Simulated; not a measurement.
# KF3Co, r2SCAN: a self-consistent calculation at fixed positions

Program: an electronic-structure code (development build), plane waves with its own PAW datasets. The cell is strained, with displaced atoms. It was generated, and needn't be a real material.

## Input

Lengths are in Å, energies in eV and positions fractional. Keys for the starting density, mixing and convergence are left out.

```yaml
crystal:
  lattice:
    - [4.004964, 0.000858, -0.002558]
    - [0.000858, 4.009782, 0.012484]
    - [-0.002558, 0.012484, 3.996136]
  atoms:
    - { symbol: K, position: [0.022295, 0.013871, 0.997684] }
    - { symbol: F, position: [0.021397, 0.467333, 0.524218] }
    - { symbol: F, position: [0.510136, 0.004023, 0.555531] }
    - { symbol: F, position: [0.471442, 0.468863, 0.996037] }
    - { symbol: Co, position: [0.511489, 0.499584, 0.507779] }
kpoints:
  mp_grid: { grid: [5, 5, 5], shift: [0.0, 0.0, 0.5] }
magnetization:
  spin_polarized: true
scf:
  occupations: { method: fermi_dirac, width: 0.0327 }
hamiltonian:
  pseudopotentials: { kind: paw }
  xc: r2scan
basis:
  ecutwfc: 500
```

## Result

- Free energy: -9107.3943 eV per cell, -1821.4789 eV per atom (its zero depends on the PAW datasets)
- Energy extrapolated to zero smearing: -9107.3943 eV per cell
- Valence electrons: 47
- k-points at the start of the run: 63
- Spin: collinear
- Total spin moment of the cell: about 3.0 μB

Electrons near each atom are the smooth valence density's integral over a sphere (radii in Å: K 1.40, F 0.96, Co 1.39). The spheres may overlap, only waves up to 11 Å⁻¹ are summed, and the values aren't ionic charges. The spin moments are the program's own, from other spheres that don't overlap.

| Atom | Electrons | Spin moment, μB |
|---|---|---|
| K 1 | 7.83 | 0.00 |
| F 2 | 6.78 | 0.07 |
| F 3 | 6.78 | 0.07 |
| F 4 | 6.78 | 0.07 |
| Co 5 | 16.59 | 2.59 |

Long-wave Fourier components of the smooth valence density, as its integral over the cell times exp(-iG·r), in electrons:

| h k l | d, Å | Re | Im |
|---|---|---|---|
| 0 1 0 | 4.010 | -13.6 | -3.22 |
| 1 0 0 | 4.005 | -13.8 | -1.42 |
| 0 0 1 | 3.996 | -13.4 | 3.99 |
| 0 1 1 | 2.839 | 12.0 | 0.17 |
| 1 1 0 | 2.834 | 11.0 | 0.14 |
| 1 -1 0 | 2.833 | 11.7 | 0.76 |
| 1 0 -1 | 2.831 | 11.3 | -0.44 |
| 1 0 1 | 2.827 | 11.3 | -3.79 |
| 0 1 -1 | 2.822 | 11.4 | -0.62 |
| 1 -1 -1 | 2.317 | 6.60 | 0.39 |
| 1 1 1 | 2.316 | 6.05 | -0.05 |
| 1 1 -1 | 2.308 | 6.22 | 3.14 |
| 1 -1 1 | 2.305 | 6.05 | -2.72 |
| 0 2 0 | 2.005 | 24.0 | 2.47 |

This state isn't known to be the ground state.
